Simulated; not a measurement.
# Li4S8Ga4, r2SCAN: a self-consistent calculation at fixed positions

Program: an electronic-structure code (development build), plane waves with its own PAW datasets. The cell is a slab in vacuum. It was generated, and needn't be a real material.

## Input

Lengths are in Å, energies in eV and positions fractional. Keys for the starting density, mixing and convergence are left out.

```yaml
crystal:
  lattice:
    - [6.390851, 0.0, 0.0]
    - [-0.130076, -8.091195, 0.0]
    - [0.0, 0.0, 21.49629705]
  atoms:
    - { symbol: Li, position: [0.114151, 0.874717, 0.55217328] }
    - { symbol: Li, position: [0.582226, 0.134182, 0.60458306] }
    - { symbol: Li, position: [0.633438, 0.362311, 0.44926987] }
    - { symbol: Li, position: [0.127985, 0.631059, 0.39541694] }
    - { symbol: S, position: [0.504753, 0.638875, 0.39553769] }
    - { symbol: S, position: [0.990901, 0.356777, 0.43207531] }
    - { symbol: S, position: [0.985876, 0.148691, 0.60270938] }
    - { symbol: S, position: [0.494657, 0.846881, 0.55781015] }
    - { symbol: S, position: [0.995721, 0.911726, 0.43384906] }
    - { symbol: S, position: [0.498965, 0.120101, 0.40114624] }
    - { symbol: S, position: [0.493759, 0.360257, 0.56036002] }
    - { symbol: S, position: [0.981014, 0.611521, 0.59188283] }
    - { symbol: Ga, position: [0.61782, 0.876898, 0.44116558] }
    - { symbol: Ga, position: [0.13499, 0.096757, 0.40524419] }
    - { symbol: Ga, position: [0.116446, 0.365794, 0.553753] }
    - { symbol: Ga, position: [0.636141, 0.650285, 0.59936673] }
kpoints:
  mp_grid: { grid: [3, 3, 1], shift: [0.0, 0.5, 0.0] }
magnetization:
  spin_polarized: false
scf:
  occupations: { method: fermi_dirac }
  lower_state_search: "off"
hamiltonian:
  pseudopotentials: { kind: paw }
  xc: r2scan
efield:
  axis: 3
  dipole_correction: true
basis:
  ecutwfc: 500
```

## Result

- Free energy: -23239.4681 eV per cell, -1452.4668 eV per atom (its zero depends on the PAW datasets)
- Energy extrapolated to zero smearing: -23239.4638 eV per cell
- Valence electrons: 112
- k-points at the start of the run: 5
- Spin: not polarised

Electrons near each atom are the smooth valence density's integral over a sphere (radii in Å: Li 1.40, S 1.32, Ga 1.40). The spheres may overlap, only waves up to 11 Å⁻¹ are summed, and the values aren't ionic charges.

| Atom | Electrons |
|---|---|
| Li 1 | 2.65 |
| Li 2 | 2.79 |
| Li 3 | 2.81 |
| Li 4 | 2.59 |
| S 5 | 5.27 |
| S 6 | 5.28 |
| S 7 | 5.32 |
| S 8 | 5.47 |
| S 9 | 5.80 |
| S 10 | 5.32 |
| S 11 | 5.29 |
| S 12 | 5.36 |
| Ga 13 | 12.00 |
| Ga 14 | 12.62 |
| Ga 15 | 12.01 |
| Ga 16 | 12.15 |

Long-wave Fourier components of the smooth valence density, as its integral over the cell times exp(-iG·r), in electrons:

| h k l | d, Å | Re | Im |
|---|---|---|---|
| 0 0 1 | 21.496 | -96.5 | -0.88 |
| 0 0 2 | 10.748 | 56.5 | 1.31 |
| 0 1 0 | 8.091 | 3.84 | 0.38 |
| 0 1 1 | 7.572 | -5.00 | -13.1 |
| 0 1 -1 | 7.572 | -1.57 | 13.1 |
| 0 0 3 | 7.165 | -8.01 | -1.11 |
| 0 1 2 | 6.464 | 4.07 | 21.5 |
| 0 1 -2 | 6.464 | -0.47 | -23.4 |
| 1 0 0 | 6.390 | -0.11 | 1.03 |
| 1 0 1 | 6.125 | -5.46 | -0.18 |
| 1 0 -1 | 6.125 | 5.21 | -1.12 |
| 1 0 2 | 5.493 | 7.63 | -0.63 |
| 1 0 -2 | 5.493 | -6.40 | 0.09 |
| 0 0 4 | 5.374 | -31.8 | 0.35 |

This state isn't known to be the ground state.
